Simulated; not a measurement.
# F6TiCs2Sn, PBEsol: a self-consistent calculation at fixed positions

Program: an electronic-structure code (development build), plane waves with its own PAW datasets. The cell is a known structure type with other elements put in, at an estimated volume. It was generated, and needn't be a real material.

## Input

Lengths are in Å, energies in eV and positions fractional. Keys for the starting density, mixing and convergence are left out.

```yaml
crystal:
  lattice:
    - [0.0, 4.34216, 4.34216]
    - [4.34216, 0.0, 4.34216]
    - [4.34216, 4.34216, 0.0]
  atoms:
    - { symbol: F, position: [0.7807, 0.2193, 0.2193] }
    - { symbol: F, position: [0.2193, 0.7807, 0.2193] }
    - { symbol: F, position: [0.2193, 0.7807, 0.7807] }
    - { symbol: F, position: [0.7807, 0.2193, 0.7807] }
    - { symbol: F, position: [0.2193, 0.2193, 0.7807] }
    - { symbol: F, position: [0.7807, 0.7807, 0.2193] }
    - { symbol: Ti, position: [0.0, 0.0, 0.0] }
    - { symbol: Cs, position: [0.25, 0.25, 0.25] }
    - { symbol: Cs, position: [0.75, 0.75, 0.75] }
    - { symbol: Sn, position: [0.5, 0.5, 0.5] }
kpoints:
  mp_grid: { grid: [4, 4, 4], shift: [0.0, 0.0, 0.0] }
magnetization:
  spin_polarized: false
scf:
  occupations: { method: methfessel_paxton, width: 0.0649 }
  lower_state_search: "off"
hamiltonian:
  pseudopotentials: { kind: paw }
  xc: pbesol
basis:
  ecutwfc: 420
```

## Result

- Free energy: -24406.1981 eV per cell, -2440.6198 eV per atom (its zero depends on the PAW datasets)
- Energy extrapolated to zero smearing: -24406.1975 eV per cell
- Valence electrons: 86
- k-points at the start of the run: 8
- Spin: not polarised

Electrons near each atom are the smooth valence density's integral over a sphere (radii in Å: F 0.96, Ti 1.40, Cs 1.40, Sn 1.40). The spheres may overlap, only waves up to 11 Å⁻¹ are summed, and the values aren't ionic charges.

| Atom | Electrons |
|---|---|
| F 1 | 6.73 |
| F 2 | 6.73 |
| F 3 | 6.73 |
| F 4 | 6.73 |
| F 5 | 6.73 |
| F 6 | 6.73 |
| Ti 7 | 12.35 |
| Cs 8 | 6.72 |
| Cs 9 | 6.72 |
| Sn 10 | 12.09 |

Long-wave Fourier components of the smooth valence density, as its integral over the cell times exp(-iG·r), in electrons:

| h k l | d, Å | Re | Im |
|---|---|---|---|
| 0 0 1 | 5.014 | 5.96 | 0.00 |
| 0 1 0 | 5.014 | 5.96 | 0.00 |
| 1 0 0 | 5.014 | 5.96 | 0.00 |
| 1 1 1 | 5.014 | 5.96 | 0.00 |
| 0 1 1 | 4.342 | 22.6 | 0.00 |
| 1 0 1 | 4.342 | 22.6 | 0.00 |
| 1 1 0 | 4.342 | 22.6 | 0.00 |
| 0 1 -1 | 3.070 | 12.5 | 0.00 |
| 1 0 -1 | 3.070 | 12.5 | 0.00 |
| 1 1 2 | 3.070 | 12.5 | 0.00 |
| 1 2 1 | 3.070 | 12.5 | 0.00 |
| 1 -1 0 | 3.070 | 12.5 | 0.00 |
| 2 1 1 | 3.070 | 12.5 | 0.00 |
| 0 1 2 | 2.618 | -2.34 | 0.00 |

This state isn't known to be the ground state.
